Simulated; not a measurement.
# HBi, r2SCAN: a self-consistent calculation at fixed positions

Program: an electronic-structure code (development build), plane waves with its own PAW datasets. The cell is a known structure type with other elements put in, at an estimated volume. It was generated, and needn't be a real material.

## Input

Lengths are in Å, energies in eV and positions fractional. Keys for the starting density, mixing and convergence are left out.

```yaml
crystal:
  lattice:
    - [0.0, 2.679696, 2.679696]
    - [2.679696, 0.0, 2.679696]
    - [2.679696, 2.679696, 0.0]
  atoms:
    - { symbol: H, position: [0.0, 0.0, 0.0] }
    - { symbol: Bi, position: [0.5, 0.5, 0.5] }
kpoints:
  mp_grid: { grid: [6, 6, 6], shift: [0.0, 0.0, 0.0] }
magnetization:
  spin_polarized: false
scf:
  occupations: { method: fermi_dirac, width: 0.0117 }
  lower_state_search: "off"
hamiltonian:
  pseudopotentials: { kind: paw }
  xc: r2scan
basis:
  ecutwfc: 500
```

## Result

- Free energy: -12425.3082 eV per cell, -6212.6541 eV per atom (its zero depends on the PAW datasets)
- Energy extrapolated to zero smearing: -12425.3077 eV per cell
- Valence electrons: 16
- k-points at the start of the run: 16
- Spin: not polarised

Electrons near each atom are the smooth valence density's integral over a sphere (radii in Å: H 0.66, Bi 1.40). The spheres may overlap, only waves up to 11 Å⁻¹ are summed, and the values aren't ionic charges.

| Atom | Electrons |
|---|---|
| H 1 | 0.52 |
| Bi 2 | 12.61 |

Long-wave Fourier components of the smooth valence density, as its integral over the cell times exp(-iG·r), in electrons:

| h k l | d, Å | Re | Im |
|---|---|---|---|
| 0 0 1 | 3.094 | -7.40 | 0.00 |
| 0 1 0 | 3.094 | -7.40 | 0.00 |
| 1 0 0 | 3.094 | -7.40 | 0.00 |
| 1 1 1 | 3.094 | -7.40 | 0.00 |
| 0 1 1 | 2.680 | 7.48 | 0.00 |
| 1 0 1 | 2.680 | 7.48 | 0.00 |
| 1 1 0 | 2.680 | 7.48 | 0.00 |
| 0 1 -1 | 1.895 | 4.32 | 0.00 |
| 1 0 -1 | 1.895 | 4.32 | 0.00 |
| 1 1 2 | 1.895 | 4.32 | 0.00 |
| 1 2 1 | 1.895 | 4.32 | 0.00 |
| 1 -1 0 | 1.895 | 4.32 | 0.00 |
| 2 1 1 | 1.895 | 4.32 | 0.00 |
| 0 1 2 | 1.616 | -2.52 | 0.00 |

This state isn't known to be the ground state.
